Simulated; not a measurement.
# PtTl2Pb6, a composed functional: a self-consistent calculation at fixed positions

Program: an electronic-structure code (development build), plane waves with its own PAW datasets. The cell is a known structure type with other elements put in, then strained and with its atoms displaced. It was generated, and needn't be a real material.

## Input

Lengths are in Å, energies in eV and positions fractional. Keys for the starting density, mixing and convergence are left out.

```yaml
crystal:
  lattice:
    - [-0.308037, 4.905079, 5.021776]
    - [4.857383, -0.222539, 4.936279]
    - [4.830552, 4.79275, -0.195708]
  atoms:
    - { symbol: Pt, position: [0.009909, 0.988836, 0.017127] }
    - { symbol: Tl, position: [0.264848, 0.254596, 0.253376] }
    - { symbol: Tl, position: [0.74308, 0.773792, 0.739108] }
    - { symbol: Pb, position: [0.760292, 0.246144, 0.248212] }
    - { symbol: Pb, position: [0.22873, 0.758475, 0.227611] }
    - { symbol: Pb, position: [0.231023, 0.749123, 0.77657] }
    - { symbol: Pb, position: [0.786847, 0.202939, 0.766535] }
    - { symbol: Pb, position: [0.215963, 0.270914, 0.735318] }
    - { symbol: Pb, position: [0.767062, 0.770716, 0.229848] }
kpoints:
  mp_grid: { grid: [3, 3, 3], shift: [0.0, 0.5, 0.0] }
magnetization:
  spin_polarized: false
scf:
  occupations: { method: fermi_dirac }
  lower_state_search: "off"
hamiltonian:
  pseudopotentials: { kind: paw }
  xc:
    exchange: { pbe: { weight: 1.0, kappa: 1.297, mu: 0.1171 } }
    correlation: { pbe: { weight: 1.0, beta: 0.037 } }
basis:
  ecutwfc: 420
```

## Result

- Free energy: -105506.0031 eV per cell, -11722.8892 eV per atom (its zero depends on the PAW datasets)
- Energy extrapolated to zero smearing: -105505.9460 eV per cell
- Valence electrons: 128
- k-points at the start of the run: 14
- Spin: not polarised

Electrons near each atom are the smooth valence density's integral over a sphere (radii in Å: Pt 1.40, Tl 1.40, Pb 1.40). The spheres may overlap, only waves up to 11 Å⁻¹ are summed, and the values aren't ionic charges.

| Atom | Electrons |
|---|---|
| Pt 1 | 18.47 |
| Tl 2 | 11.25 |
| Tl 3 | 11.24 |
| Pb 4 | 12.15 |
| Pb 5 | 12.56 |
| Pb 6 | 12.22 |
| Pb 7 | 12.28 |
| Pb 8 | 12.12 |
| Pb 9 | 12.27 |

Long-wave Fourier components of the smooth valence density, as its integral over the cell times exp(-iG·r), in electrons:

| h k l | d, Å | Re | Im |
|---|---|---|---|
| 1 0 0 | 5.978 | 24.2 | -0.89 |
| 0 1 0 | 5.848 | 20.9 | 1.47 |
| 0 0 1 | 5.797 | 19.7 | -1.76 |
| 1 1 1 | 5.505 | 22.6 | -1.24 |
| 1 1 0 | 5.070 | 16.8 | 6.56 |
| 0 1 1 | 4.984 | 16.4 | 4.65 |
| 1 0 1 | 4.951 | 16.8 | 0.52 |
| 1 0 -1 | 3.660 | 12.1 | -2.29 |
| 1 -1 0 | 3.638 | 12.1 | 5.20 |
| 0 1 -1 | 3.587 | 12.2 | 4.46 |
| 2 1 1 | 3.499 | 12.4 | -6.05 |
| 1 2 1 | 3.457 | 10.7 | 2.42 |
| 1 1 2 | 3.398 | 11.0 | -1.06 |
| 1 -1 -1 | 3.108 | 15.9 | -0.94 |

This state isn't known to be the ground state.
